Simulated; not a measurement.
# O10V4Li2, r2SCAN: a self-consistent calculation at fixed positions

Program: an electronic-structure code (development build), plane waves with its own PAW datasets. The cell is strained, with displaced atoms. It was generated, and needn't be a real material.

## Input

Lengths are in Å, energies in eV and positions fractional. Keys for the starting density, mixing and convergence are left out.

```yaml
crystal:
  lattice:
    - [-11.54329565, 0.07001832, 0.01759734]
    - [0.02802707, -5.11654316, 1.84515355]
    - [-0.03366489, 5.10211806, 1.80548273]
  atoms:
    - { symbol: O, position: [0.86983028, 0.96800881, 0.05466704] }
    - { symbol: O, position: [0.1283718, 0.05798295, 0.94939286] }
    - { symbol: O, position: [0.37745122, 0.04424605, 0.96748462] }
    - { symbol: O, position: [0.62733218, 0.94990261, 0.05333598] }
    - { symbol: V, position: [0.59650532, 0.79614762, 0.19467789] }
    - { symbol: V, position: [0.40260519, 0.20553829, 0.81770507] }
    - { symbol: V, position: [0.0968348, 0.23112309, 0.81616992] }
    - { symbol: V, position: [0.89634169, 0.79146313, 0.19900882] }
    - { symbol: O, position: [0.9277538, 0.1993284, 0.73902688] }
    - { symbol: O, position: [0.07936278, 0.79829287, 0.26882617] }
    - { symbol: O, position: [0.42554527, 0.75826169, 0.24289286] }
    - { symbol: O, position: [0.5712839, 0.23422414, 0.75745557] }
    - { symbol: Li, position: [0.24553554, 0.91888666, 0.1344822] }
    - { symbol: Li, position: [0.74969111, 0.09377903, 0.87449816] }
    - { symbol: O, position: [0.74464979, 0.73131863, 0.28644708] }
    - { symbol: O, position: [0.25165646, 0.2869768, 0.70205612] }
kpoints:
  mp_grid: { grid: [2, 5, 5], shift: [0.0, 0.5, 0.5] }
magnetization:
  spin_polarized: false
scf:
  occupations: { method: fermi_dirac }
  lower_state_search: "off"
hamiltonian:
  pseudopotentials: { kind: paw }
  xc: r2scan
basis:
  ecutwfc: 500
```

## Result

- Free energy: -17777.4295 eV per cell, -1111.0893 eV per atom (its zero depends on the PAW datasets)
- Energy extrapolated to zero smearing: -17777.3392 eV per cell
- Valence electrons: 118
- k-points at the start of the run: 26
- Spin: not polarised

Electrons near each atom are the smooth valence density's integral over a sphere (radii in Å: O 0.95, V 1.40, Li 1.40). The spheres may overlap, only waves up to 11 Å⁻¹ are summed, and the values aren't ionic charges.

| Atom | Electrons |
|---|---|
| O 1 | 5.65 |
| O 2 | 5.71 |
| O 3 | 5.72 |
| O 4 | 5.82 |
| V 5 | 14.09 |
| V 6 | 13.59 |
| V 7 | 13.74 |
| V 8 | 13.37 |
| O 9 | 5.75 |
| O 10 | 5.74 |
| O 11 | 5.75 |
| O 12 | 5.76 |
| Li 13 | 2.99 |
| Li 14 | 2.86 |
| O 15 | 5.72 |
| O 16 | 5.66 |

Long-wave Fourier components of the smooth valence density, as its integral over the cell times exp(-iG·r), in electrons:

| h k l | d, Å | Re | Im |
|---|---|---|---|
| 1 0 0 | 11.543 | -0.81 | 0.17 |
| 2 0 0 | 5.771 | 10.9 | -0.21 |
| 0 1 -1 | 5.109 | -47.0 | 0.37 |
| 1 -1 1 | 4.693 | 11.0 | -0.10 |
| 1 1 -1 | 4.651 | -12.4 | -0.67 |
| 2 -1 1 | 3.849 | -15.7 | 3.56 |
| 3 0 0 | 3.848 | -1.75 | -0.89 |
| 2 1 -1 | 3.803 | -12.0 | -0.30 |
| 0 1 0 | 3.446 | 32.3 | -0.82 |
| 0 0 1 | 3.429 | 31.1 | -1.47 |
| 1 -1 0 | 3.303 | 22.9 | 2.75 |
| 1 1 0 | 3.301 | -21.8 | 0.47 |
| 1 0 1 | 3.293 | 18.8 | 0.49 |
| 1 0 -1 | 3.281 | -22.2 | -0.82 |

This state isn't known to be the ground state.
